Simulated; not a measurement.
# WTl2Cl6, r2SCAN: a self-consistent calculation at fixed positions

Program: an electronic-structure code (development build), plane waves with its own PAW datasets. The cell is a known structure type with other elements put in, at an estimated volume. It was generated, and needn't be a real material.

## Input

Lengths are in Å, energies in eV and positions fractional. Keys for the starting density, mixing and convergence are left out.

```yaml
crystal:
  lattice:
    - [0.0, 4.82512911, 4.82512911]
    - [4.82512911, 0.0, 4.82512911]
    - [4.82512911, 4.82512911, 0.0]
  atoms:
    - { symbol: W, position: [0.0, 0.0, 0.0] }
    - { symbol: Tl, position: [0.25, 0.25, 0.25] }
    - { symbol: Tl, position: [0.75, 0.75, 0.75] }
    - { symbol: Cl, position: [0.2312, 0.7688, 0.7688] }
    - { symbol: Cl, position: [0.7688, 0.2312, 0.7688] }
    - { symbol: Cl, position: [0.7688, 0.2312, 0.2312] }
    - { symbol: Cl, position: [0.2312, 0.7688, 0.2312] }
    - { symbol: Cl, position: [0.7688, 0.7688, 0.2312] }
    - { symbol: Cl, position: [0.2312, 0.2312, 0.7688] }
kpoints:
  mp_grid: { grid: [3, 3, 3], shift: [0.0, 0.0, 0.0] }
magnetization:
  spin_polarized: false
scf:
  occupations: { method: fermi_dirac }
  lower_state_search: "off"
hamiltonian:
  pseudopotentials: { kind: paw }
  xc: r2scan
basis:
  ecutwfc: 500
```

## Result

- Free energy: -39824.5434 eV per cell, -4424.9493 eV per atom (its zero depends on the PAW datasets)
- Energy extrapolated to zero smearing: -39824.4313 eV per cell
- Valence electrons: 82
- k-points at the start of the run: 4
- Spin: not polarised

Electrons near each atom are the smooth valence density's integral over a sphere (radii in Å: W 1.40, Tl 1.40, Cl 1.28). The spheres may overlap, only waves up to 11 Å⁻¹ are summed, and the values aren't ionic charges.

| Atom | Electrons |
|---|---|
| W 1 | 13.14 |
| Tl 2 | 11.11 |
| Tl 3 | 11.11 |
| Cl 4 | 6.37 |
| Cl 5 | 6.37 |
| Cl 6 | 6.37 |
| Cl 7 | 6.37 |
| Cl 8 | 6.37 |
| Cl 9 | 6.37 |

Long-wave Fourier components of the smooth valence density, as its integral over the cell times exp(-iG·r), in electrons:

| h k l | d, Å | Re | Im |
|---|---|---|---|
| 0 0 1 | 5.572 | 15.3 | 0.00 |
| 0 1 0 | 5.572 | 15.3 | 0.00 |
| 1 0 0 | 5.572 | 15.3 | 0.00 |
| 1 1 1 | 5.572 | 15.3 | 0.00 |
| 0 1 1 | 4.825 | 1.99 | 0.00 |
| 1 0 1 | 4.825 | 1.99 | 0.00 |
| 1 1 0 | 4.825 | 1.99 | 0.00 |
| 0 1 -1 | 3.412 | 16.1 | 0.00 |
| 1 0 -1 | 3.412 | 16.1 | 0.00 |
| 1 1 2 | 3.412 | 16.1 | 0.00 |
| 1 2 1 | 3.412 | 16.1 | 0.00 |
| 1 -1 0 | 3.412 | 16.1 | 0.00 |
| 2 1 1 | 3.412 | 16.1 | 0.00 |
| 0 1 2 | 2.910 | 6.29 | 0.00 |

This state isn't known to be the ground state.
